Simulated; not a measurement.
# Pd3, a composed functional: a self-consistent calculation at fixed positions

Program: an electronic-structure code (development build), plane waves with its own PAW datasets. The cell is a crystal's, with a point defect. It was generated, and needn't be a real material.

## Input

Lengths are in Å, energies in eV and positions fractional. Keys for the starting density, mixing and convergence are left out.

```yaml
crystal:
  lattice:
    - [4.184588, -0.02591, 0.041806]
    - [-0.02591, 4.259279, 0.039478]
    - [0.041806, 0.039478, 4.249874]
  atoms:
    - { symbol: Pd, position: [0.030385, 0.516004, 0.574089] }
    - { symbol: Pd, position: [0.424244, 0.989805, 0.498413] }
    - { symbol: Pd, position: [0.488004, 0.553627, 0.049237] }
kpoints:
  mp_grid: { grid: [3, 3, 3], shift: [0, 0, 0] }
magnetization:
  spin_polarized: false
scf:
  occupations: { method: fermi_dirac }
hamiltonian:
  pseudopotentials: { kind: paw }
  xc:
    exchange: pbe
    correlation: pbe
    exx: { coeff: 0.492, omega: 0.155 }
basis:
  ecutwfc: 420
```

## Result

The hybrid ran on the mesh above. Its free energy and density were then corrected to a 4×4×4 mesh, by adding the change that a PBE run showed between the two meshes.

- Free energy: -20929.9835 eV per cell, -6976.6612 eV per atom (its zero depends on the PAW datasets)
- Valence electrons: 54
- k-points at the start of the run: 14
- Spin: not polarised

Electrons near each atom are the smooth valence density's integral over a sphere (radii in Å: Pd 1.40). The spheres may overlap, only waves up to 11 Å⁻¹ are summed, and the values aren't ionic charges.

| Atom | Electrons |
|---|---|
| Pd 1 | 17.07 |
| Pd 2 | 17.05 |
| Pd 3 | 17.06 |

Long-wave Fourier components of the smooth valence density, as its integral over the cell times exp(-iG·r), in electrons:

| h k l | d, Å | Re | Im |
|---|---|---|---|
| 0 1 0 | 4.258 | -13.5 | 7.21 |
| 0 0 1 | 4.249 | -13.4 | 1.89 |
| 1 0 0 | 4.184 | -12.9 | -10.4 |
| 0 1 1 | 3.036 | -11.3 | -0.13 |
| 1 0 1 | 3.011 | -10.3 | 15.4 |
| 1 -1 0 | 3.003 | -11.6 | 1.14 |
| 0 1 -1 | 2.980 | -12.3 | 3.78 |
| 1 1 0 | 2.966 | -9.86 | -5.64 |
| 1 0 -1 | 2.952 | -11.5 | -2.21 |
| 1 1 1 | 2.464 | 23.7 | -6.93 |
| 1 -1 1 | 2.454 | 26.7 | -0.17 |
| 1 -1 -1 | 2.451 | 25.3 | 13.8 |
| 1 1 -1 | 2.401 | 27.2 | 6.93 |
| 0 2 0 | 2.129 | 22.7 | -5.69 |

This state isn't known to be the ground state.
